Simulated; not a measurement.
# NbBr6Mn6, a composed functional: a self-consistent calculation at fixed positions

Program: an electronic-structure code (development build), plane waves with its own PAW datasets. The cell is a known structure type with other elements put in, at an estimated volume. It was generated, and needn't be a real material.

## Input

Lengths are in Å, energies in eV and positions fractional. Keys for the starting density, mixing and convergence are left out.

```yaml
crystal:
  lattice:
    - [2.870885, 4.972515, 0.0]
    - [-2.870885, 4.972515, 0.0]
    - [0.0, 0.0, 8.971075]
  atoms:
    - { symbol: Nb, position: [0.0, 0.0, 0.0] }
    - { symbol: Br, position: [0.3333, 0.3334, 0.5] }
    - { symbol: Br, position: [0.6666, 0.6667, 0.5] }
    - { symbol: Br, position: [0.3333, 0.3334, 0.0] }
    - { symbol: Br, position: [0.6666, 0.6667, 0.0] }
    - { symbol: Br, position: [0.0, 0.0, 0.3454] }
    - { symbol: Br, position: [0.0, 0.0, 0.6546] }
    - { symbol: Mn, position: [0.5, 0.5, 0.2501] }
    - { symbol: Mn, position: [0.5, 0.0, 0.2501] }
    - { symbol: Mn, position: [0.0, 0.5, 0.2501] }
    - { symbol: Mn, position: [0.0, 0.5, 0.7499] }
    - { symbol: Mn, position: [0.5, 0.0, 0.7499] }
    - { symbol: Mn, position: [0.5, 0.5, 0.7499] }
kpoints:
  mp_grid: { grid: [4, 4, 2], shift: [0.0, 0.0, 0.0] }
magnetization:
  spin_polarized: false
scf:
  occupations: { method: fermi_dirac }
  lower_state_search: "off"
hamiltonian:
  pseudopotentials: { kind: paw }
  xc: { exchange: { rpbe: 0.9, b88: 0.1 }, correlation: pbe }
basis:
  ecutwfc: 420
```

## Result

- Free energy: -44705.9053 eV per cell, -3438.9158 eV per atom (its zero depends on the PAW datasets)
- Energy extrapolated to zero smearing: -44705.2567 eV per cell
- Valence electrons: 145
- k-points at the start of the run: 14
- Spin: not polarised

Electrons near each atom are the smooth valence density's integral over a sphere (radii in Å: Nb 1.40, Br 1.40, Mn 1.40). The spheres may overlap, only waves up to 11 Å⁻¹ are summed, and the values aren't ionic charges.

| Atom | Electrons |
|---|---|
| Nb 1 | 10.84 |
| Br 2 | 6.12 |
| Br 3 | 6.12 |
| Br 4 | 6.08 |
| Br 5 | 6.08 |
| Br 6 | 6.02 |
| Br 7 | 6.02 |
| Mn 8 | 14.08 |
| Mn 9 | 14.08 |
| Mn 10 | 14.08 |
| Mn 11 | 14.08 |
| Mn 12 | 14.08 |
| Mn 13 | 14.08 |

Long-wave Fourier components of the smooth valence density, as its integral over the cell times exp(-iG·r), in electrons:

| h k l | d, Å | Re | Im |
|---|---|---|---|
| 0 0 1 | 8.971 | 4.68 | 0.00 |
| 0 1 0 | 4.973 | -15.9 | 0.00 |
| 1 0 0 | 4.973 | -15.9 | 0.00 |
| 1 1 0 | 4.973 | -15.9 | 0.00 |
| 0 0 2 | 4.486 | -50.6 | 0.00 |
| 0 1 1 | 4.349 | 4.10 | 0.00 |
| 0 1 -1 | 4.349 | 4.10 | 0.00 |
| 1 0 1 | 4.349 | 4.10 | 0.00 |
| 1 0 -1 | 4.349 | 4.10 | 0.00 |
| 1 1 1 | 4.349 | 4.10 | 0.00 |
| 1 1 -1 | 4.349 | 4.10 | 0.00 |
| 0 1 2 | 3.331 | 20.4 | 0.00 |
| 0 1 -2 | 3.331 | 20.4 | 0.00 |
| 1 0 2 | 3.331 | 20.4 | 0.00 |

This state isn't known to be the ground state.
